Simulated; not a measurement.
# Os8Fe4, PBE: a self-consistent calculation at fixed positions

Program: an electronic-structure code (development build), plane waves with its own PAW datasets. The cell is disordered. It was generated, and needn't be a real material.

## Input

Lengths are in Å, energies in eV and positions fractional. Keys for the starting density, mixing and convergence are left out.

```yaml
crystal:
  lattice:
    - [5.493957, 0.136501, 0.55064]
    - [0.110138, 6.596009, 1.459604]
    - [0.98613, 0.518844, 4.996014]
  atoms:
    - { symbol: Os, position: [0.086428, 0.973955, 0.357224] }
    - { symbol: Os, position: [0.361802, 0.979717, 0.773226] }
    - { symbol: Os, position: [0.636466, 0.591361, 0.032898] }
    - { symbol: Os, position: [0.333568, 0.284953, 0.336642] }
    - { symbol: Os, position: [0.648635, 0.004202, 0.282516] }
    - { symbol: Os, position: [0.172447, 0.623695, 0.075299] }
    - { symbol: Os, position: [0.336116, 0.652105, 0.473924] }
    - { symbol: Os, position: [0.956771, 0.311811, 0.06336] }
    - { symbol: Fe, position: [0.409955, 0.325128, 0.813039] }
    - { symbol: Fe, position: [0.826088, 0.658568, 0.482372] }
    - { symbol: Fe, position: [0.910996, 0.901654, 0.875213] }
    - { symbol: Fe, position: [0.886838, 0.263156, 0.636904] }
kpoints:
  mp_grid: { grid: [4, 3, 4], shift: [0.5, 0.0, 0.0] }
magnetization:
  spin_polarized: false
scf:
  occupations: { method: fermi_dirac }
  lower_state_search: "off"
hamiltonian:
  pseudopotentials: { kind: paw }
  xc: pbe
basis:
  ecutwfc: 420
```

## Result

- Free energy: -108987.8600 eV per cell, -9082.3217 eV per atom (its zero depends on the PAW datasets)
- Energy extrapolated to zero smearing: -108987.5368 eV per cell
- Valence electrons: 192
- k-points at the start of the run: 24
- Spin: not polarised

Electrons near each atom are the smooth valence density's integral over a sphere (radii in Å: Os 1.40, Fe 1.40). The spheres may overlap, only waves up to 11 Å⁻¹ are summed, and the values aren't ionic charges.

| Atom | Electrons |
|---|---|
| Os 1 | 15.22 |
| Os 2 | 15.00 |
| Os 3 | 15.10 |
| Os 4 | 15.35 |
| Os 5 | 15.14 |
| Os 6 | 15.38 |
| Os 7 | 15.07 |
| Os 8 | 15.20 |
| Fe 9 | 16.11 |
| Fe 10 | 15.99 |
| Fe 11 | 16.29 |
| Fe 12 | 15.83 |

Long-wave Fourier components of the smooth valence density, as its integral over the cell times exp(-iG·r), in electrons:

| h k l | d, Å | Re | Im |
|---|---|---|---|
| 0 1 0 | 6.414 | -0.41 | -0.99 |
| 1 0 0 | 5.281 | 9.14 | -5.20 |
| 0 0 1 | 4.657 | -0.11 | -4.01 |
| 0 1 1 | 4.484 | 0.75 | 1.49 |
| 1 -1 0 | 4.143 | 14.2 | 0.69 |
| 1 0 1 | 4.130 | -0.46 | -0.28 |
| 1 1 0 | 4.014 | 2.83 | 5.70 |
| 1 1 1 | 3.948 | 8.84 | 10.1 |
| 0 1 -1 | 3.313 | -14.6 | -5.68 |
| 0 2 0 | 3.207 | -6.30 | 0.30 |
| 1 -1 1 | 3.135 | 12.2 | 4.37 |
| 0 2 1 | 3.131 | -9.82 | 5.93 |
| 1 0 -1 | 3.082 | 2.81 | 3.22 |
| 1 -1 -1 | 3.057 | -7.61 | 1.78 |

This state isn't known to be the ground state.
